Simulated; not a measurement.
# Ca8O8, PBE +U: a self-consistent calculation at fixed positions

Program: an electronic-structure code (development build), plane waves with its own PAW datasets. The cell is a crystal's, with a point defect. It was generated, and needn't be a real material.

## Input

Lengths are in Å, energies in eV and positions fractional. Keys for the starting density, mixing and convergence are left out.

```yaml
crystal:
  lattice:
    - [0.0, 4.83603751, 4.83603751]
    - [4.83603751, 0.0, 4.83603751]
    - [4.83603751, 4.83603751, 0.0]
  atoms:
    - { symbol: Ca, position: [0.0, 0.0, 0.0] }
    - { symbol: Ca, position: [0.008652776, 0.008652776, 0.491347224] }
    - { symbol: Ca, position: [0.008652776, 0.491347224, 0.008652776] }
    - { symbol: Ca, position: [0.008652776, 0.491347224, 0.491347224] }
    - { symbol: Ca, position: [0.491347224, 0.008652776, 0.008652776] }
    - { symbol: Ca, position: [0.491347224, 0.008652776, 0.491347224] }
    - { symbol: Ca, position: [0.491347224, 0.491347224, 0.008652776] }
    - { symbol: Ca, position: [0.5, 0.5, 0.5] }
    - { symbol: O, position: [0.25, 0.25, 0.25] }
    - { symbol: O, position: [0.25, 0.25, 0.75] }
    - { symbol: O, position: [0.25, 0.75, 0.25] }
    - { symbol: O, position: [0.25, 0.75, 0.75] }
    - { symbol: O, position: [0.75, 0.25, 0.25] }
    - { symbol: O, position: [0.75, 0.25, 0.75] }
    - { symbol: O, position: [0.75, 0.75, 0.25] }
    - { symbol: O, position: [0.75, 0.75, 0.75], spin: 1.0 }
kpoints:
  mp_grid: { grid: [3, 3, 3], shift: [0.0, 0.0, 0.0] }
magnetization:
  spin_polarized: true
scf:
  occupations: { method: fermi_dirac }
hamiltonian:
  pseudopotentials: { kind: paw }
  xc: pbe
  hubbard:
    projectors: all-electron-ortho-atomic
    sites: [{ species: O, l: p, u_eff: 7.28 }]
basis:
  ecutwfc: 420
total_charge: 1
```

## Result

- Free energy: -19095.4668 eV per cell, -1193.4667 eV per atom (its zero depends on the PAW datasets)
- Energy extrapolated to zero smearing: -19095.4668 eV per cell
- Valence electrons: 127
- k-points at the start of the run: 14 (the crystal's symmetry wasn't imposed)
- Spin: collinear
- Total spin moment of the cell: about 1.0 μB

Electrons near each atom are the smooth valence density's integral over a sphere (radii in Å: Ca 1.40, O 0.95). The spheres may overlap, only waves up to 11 Å⁻¹ are summed, and the values aren't ionic charges. The spin moments are the program's own, from other spheres that don't overlap.

| Atom | Electrons | Spin moment, μB |
|---|---|---|
| Ca 1 | 8.56 | 0.00 |
| Ca 2 | 8.55 | 0.00 |
| Ca 3 | 8.55 | 0.00 |
| Ca 4 | 8.55 | 0.00 |
| Ca 5 | 8.55 | 0.00 |
| Ca 6 | 8.55 | 0.00 |
| Ca 7 | 8.55 | 0.00 |
| Ca 8 | 8.56 | 0.00 |
| O 9 | 5.80 | 0.01 |
| O 10 | 5.74 | 0.00 |
| O 11 | 5.74 | 0.01 |
| O 12 | 5.74 | 0.00 |
| O 13 | 5.74 | 0.00 |
| O 14 | 5.74 | 0.00 |
| O 15 | 5.74 | 0.00 |
| O 16 | 5.47 | 0.88 |

Long-wave Fourier components of the smooth valence density, as its integral over the cell times exp(-iG·r), in electrons:

| h k l | d, Å | Re | Im |
|---|---|---|---|
| 0 1 0 | 5.584 | 0.00 | -2.95 |
| 1 0 0 | 5.584 | 0.00 | -2.88 |
| 1 1 1 | 5.584 | 0.00 | 2.95 |
| 0 0 1 | 5.584 | 0.00 | -2.88 |
| 0 1 1 | 4.836 | 0.35 | 0.00 |
| 1 0 1 | 4.836 | 0.42 | 0.00 |
| 1 1 0 | 4.836 | 0.35 | 0.00 |
| 0 1 -1 | 3.420 | -0.18 | 0.00 |
| 1 1 2 | 3.420 | -0.18 | 0.00 |
| 1 2 1 | 3.420 | -0.25 | 0.00 |
| 1 -1 0 | 3.420 | -0.18 | 0.00 |
| 2 1 1 | 3.420 | -0.18 | 0.00 |
| 0 2 1 | 2.916 | 0.00 | -0.28 |
| 2 0 1 | 2.916 | 0.00 | -0.30 |

This state isn't known to be the ground state.
